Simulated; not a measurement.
# Pb2O6Cr2, LDA: a self-consistent calculation at fixed positions

Program: an electronic-structure code (development build), plane waves with its own PAW datasets. The cell is a known structure type with other elements put in, at an estimated volume. It was generated, and needn't be a real material.

## Input

Lengths are in Å, energies in eV and positions fractional. Keys for the starting density, mixing and convergence are left out.

```yaml
crystal:
  lattice:
    - [5.67915646, 0.0, 0.0]
    - [2.83957823, -2.84295291, -3.98601617]
    - [2.83957823, 2.84295291, -3.98601617]
  atoms:
    - { symbol: Pb, position: [0.0, 0.0, 0.0] }
    - { symbol: Pb, position: [0.5, 0.5, 0.5] }
    - { symbol: O, position: [0.01, 0.028, 0.472] }
    - { symbol: O, position: [0.51, 0.528, 0.972] }
    - { symbol: O, position: [0.49, 0.028, 0.472] }
    - { symbol: O, position: [0.99, 0.528, 0.972] }
    - { symbol: O, position: [0.0, 0.52, 0.48] }
    - { symbol: O, position: [0.5, 0.02, 0.98] }
    - { symbol: Cr, position: [0.25, 0.281, 0.219] }
    - { symbol: Cr, position: [0.75, 0.781, 0.719] }
kpoints:
  mp_grid: { grid: [4, 4, 4], shift: [0.0, 0.5, 0.5] }
magnetization:
  spin_polarized: false
scf:
  occupations: { method: gaussian, width: 0.2065 }
hamiltonian:
  pseudopotentials: { kind: paw }
  xc: lda
basis:
  ecutwfc: 420
```

## Result

- Free energy: -33180.5880 eV per cell, -3318.0588 eV per atom (its zero depends on the PAW datasets)
- Energy extrapolated to zero smearing: -33180.5050 eV per cell
- Valence electrons: 92
- k-points at the start of the run: 17
- Spin: not polarised

Electrons near each atom are the smooth valence density's integral over a sphere (radii in Å: Pb 1.40, O 0.95, Cr 1.40). The spheres may overlap, only waves up to 11 Å⁻¹ are summed, and the values aren't ionic charges.

| Atom | Electrons |
|---|---|
| Pb 1 | 11.73 |
| Pb 2 | 11.73 |
| O 3 | 5.55 |
| O 4 | 5.55 |
| O 5 | 5.55 |
| O 6 | 5.55 |
| O 7 | 5.56 |
| O 8 | 5.56 |
| Cr 9 | 13.90 |
| Cr 10 | 13.90 |

Long-wave Fourier components of the smooth valence density, as its integral over the cell times exp(-iG·r), in electrons:

| h k l | d, Å | Re | Im |
|---|---|---|---|
| 1 1 0 | 4.018 | -12.6 | 4.16 |
| 1 0 1 | 4.018 | -12.6 | -4.16 |
| 0 1 1 | 3.986 | -12.9 | 0.00 |
| 0 1 -1 | 2.843 | 22.6 | -2.97 |
| 2 1 1 | 2.840 | 23.3 | 0.00 |
| 1 0 -1 | 2.830 | 23.0 | -1.30 |
| 1 1 2 | 2.830 | 23.0 | 1.30 |
| 1 2 1 | 2.830 | 23.0 | -1.30 |
| 1 -1 0 | 2.830 | 23.0 | 1.30 |
| 0 0 2 | 2.315 | 17.1 | 0.96 |
| 0 2 0 | 2.315 | 17.1 | -0.96 |
| 2 0 0 | 2.313 | 17.0 | 0.00 |
| 2 2 2 | 2.313 | 17.0 | 0.00 |
| 2 2 0 | 2.009 | 37.6 | -10.5 |

This state isn't known to be the ground state.
